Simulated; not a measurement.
# Sb4O8, a composed functional: a self-consistent calculation at fixed positions

Program: an electronic-structure code (development build), plane waves with its own PAW datasets. The cell is disordered. It was generated, and needn't be a real material.

## Input

Lengths are in Å, energies in eV and positions fractional. Keys for the starting density, mixing and convergence are left out.

```yaml
crystal:
  lattice:
    - [5.617224, 0.091014, 1.49128]
    - [-1.03148, 5.399814, -0.434333]
    - [-0.166269, -0.104299, 5.278058]
  atoms:
    - { symbol: Sb, position: [0.229953, 0.84916, 0.507087] }
    - { symbol: Sb, position: [0.611456, 0.485983, 0.481215] }
    - { symbol: Sb, position: [0.075069, 0.289197, 0.339921] }
    - { symbol: Sb, position: [0.788005, 0.256887, 0.902367] }
    - { symbol: O, position: [0.408407, 0.420078, 0.968844] }
    - { symbol: O, position: [0.923103, 0.758627, 0.913261] }
    - { symbol: O, position: [0.644904, 0.052577, 0.322396] }
    - { symbol: O, position: [0.200276, 0.474149, 0.744723] }
    - { symbol: O, position: [0.621502, 0.812483, 0.83959] }
    - { symbol: O, position: [0.38915, 0.004231, 0.063274] }
    - { symbol: O, position: [0.893633, 0.848306, 0.2849] }
    - { symbol: O, position: [0.158362, 0.661187, 0.079875] }
kpoints:
  mp_grid: { grid: [3, 4, 4], shift: [0.5, 0.0, 0.0] }
magnetization:
  spin_polarized: false
scf:
  occupations: { method: fermi_dirac }
  lower_state_search: "off"
hamiltonian:
  pseudopotentials: { kind: paw }
  xc: { exchange: rpbe, correlation: pbe }
basis:
  ecutwfc: 420
```

## Result

- Free energy: -30499.0654 eV per cell, -2541.5888 eV per atom (its zero depends on the PAW datasets)
- Energy extrapolated to zero smearing: -30498.9365 eV per cell
- Valence electrons: 108
- k-points at the start of the run: 26
- Spin: not polarised

Electrons near each atom are the smooth valence density's integral over a sphere (radii in Å: Sb 1.40, O 0.95). The spheres may overlap, only waves up to 11 Å⁻¹ are summed, and the values aren't ionic charges.

| Atom | Electrons |
|---|---|
| Sb 1 | 12.80 |
| Sb 2 | 12.83 |
| Sb 3 | 12.92 |
| Sb 4 | 12.80 |
| O 5 | 5.38 |
| O 6 | 5.33 |
| O 7 | 5.44 |
| O 8 | 5.46 |
| O 9 | 5.33 |
| O 10 | 5.35 |
| O 11 | 5.38 |
| O 12 | 5.34 |

Long-wave Fourier components of the smooth valence density, as its integral over the cell times exp(-iG·r), in electrons:

| h k l | d, Å | Re | Im |
|---|---|---|---|
| 1 0 0 | 5.580 | 3.66 | -0.11 |
| 0 1 0 | 5.411 | -5.42 | -1.15 |
| 0 0 1 | 5.138 | -1.74 | -5.11 |
| 1 -1 0 | 4.264 | -8.14 | 1.33 |
| 1 0 1 | 4.259 | -3.75 | 0.69 |
| 0 1 -1 | 3.828 | 5.70 | 5.43 |
| 1 -1 1 | 3.670 | -7.97 | 2.46 |
| 0 1 1 | 3.632 | -1.79 | -10.8 |
| 1 1 0 | 3.592 | 10.0 | 0.74 |
| 1 0 -1 | 3.433 | 4.20 | 12.0 |
| 1 1 1 | 3.096 | -8.52 | 20.6 |
| 1 -1 -1 | 2.994 | -6.45 | 6.85 |
| 1 1 -1 | 2.812 | -6.02 | 9.23 |
| 2 0 0 | 2.790 | -9.26 | -12.2 |

This state isn't known to be the ground state.
